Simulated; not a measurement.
# CdGaK2S4, r2SCAN: a self-consistent calculation at fixed positions

Program: an electronic-structure code (development build), plane waves with its own PAW datasets. The cell is a known structure type with other elements put in, then strained and with its atoms displaced. It was generated, and needn't be a real material.

## Input

Lengths are in Å, energies in eV and positions fractional. Keys for the starting density, mixing and convergence are left out.

```yaml
crystal:
  lattice:
    - [4.905111, 4.969594, -0.018969]
    - [4.862275, -4.92739, 0.023264]
    - [4.889001, 0.042095, -4.955424]
  atoms:
    - { symbol: Cd, position: [0.018483, 0.010632, 0.488635] }
    - { symbol: Ga, position: [0.247281, 0.748321, 0.997196] }
    - { symbol: K, position: [0.785519, 0.186148, 0.005151] }
    - { symbol: K, position: [0.502613, 0.460823, 0.52428] }
    - { symbol: S, position: [0.619943, 0.872792, 0.953462] }
    - { symbol: S, position: [0.167572, 0.381152, 0.028092] }
    - { symbol: S, position: [0.336209, 0.078583, 0.5753] }
    - { symbol: S, position: [0.924274, 0.700429, 0.426477] }
kpoints:
  mp_grid: { grid: [3, 3, 4], shift: [0.0, 0.0, 0.0] }
magnetization:
  spin_polarized: false
scf:
  occupations: { method: fermi_dirac }
  lower_state_search: "off"
hamiltonian:
  pseudopotentials: { kind: paw }
  xc: r2scan
basis:
  ecutwfc: 500
```

## Result

- Free energy: -18772.5586 eV per cell, -2346.5698 eV per atom (its zero depends on the PAW datasets)
- Energy extrapolated to zero smearing: -18772.4422 eV per cell
- Valence electrons: 75
- k-points at the start of the run: 19
- Spin: not polarised

Electrons near each atom are the smooth valence density's integral over a sphere (radii in Å: Cd 1.40, Ga 1.40, K 1.40, S 1.32). The spheres may overlap, only waves up to 11 Å⁻¹ are summed, and the values aren't ionic charges.

| Atom | Electrons |
|---|---|
| Cd 1 | 18.66 |
| Ga 2 | 11.75 |
| K 3 | 7.87 |
| K 4 | 7.93 |
| S 5 | 5.21 |
| S 6 | 5.24 |
| S 7 | 5.25 |
| S 8 | 5.21 |

Long-wave Fourier components of the smooth valence density, as its integral over the cell times exp(-iG·r), in electrons:

| h k l | d, Å | Re | Im |
|---|---|---|---|
| 1 0 1 | 5.726 | -9.52 | -8.55 |
| 1 0 0 | 5.691 | 12.5 | -8.98 |
| 0 1 0 | 5.690 | 15.7 | 4.20 |
| 0 1 1 | 5.661 | -9.13 | 7.34 |
| 0 0 1 | 4.957 | -5.12 | 0.39 |
| 1 -1 0 | 4.948 | 8.47 | 1.30 |
| 1 1 1 | 4.884 | -5.37 | 2.29 |
| 1 -1 1 | 3.517 | -34.1 | 17.2 |
| 2 0 1 | 3.491 | -36.2 | -6.71 |
| 1 -1 -1 | 3.487 | -33.9 | 18.4 |
| 1 1 2 | 3.480 | 24.0 | 1.18 |
| 1 1 0 | 3.478 | 23.5 | 1.37 |
| 0 2 1 | 3.461 | -32.6 | 7.24 |
| 2 -1 1 | 2.995 | -12.6 | 1.65 |

This state isn't known to be the ground state.
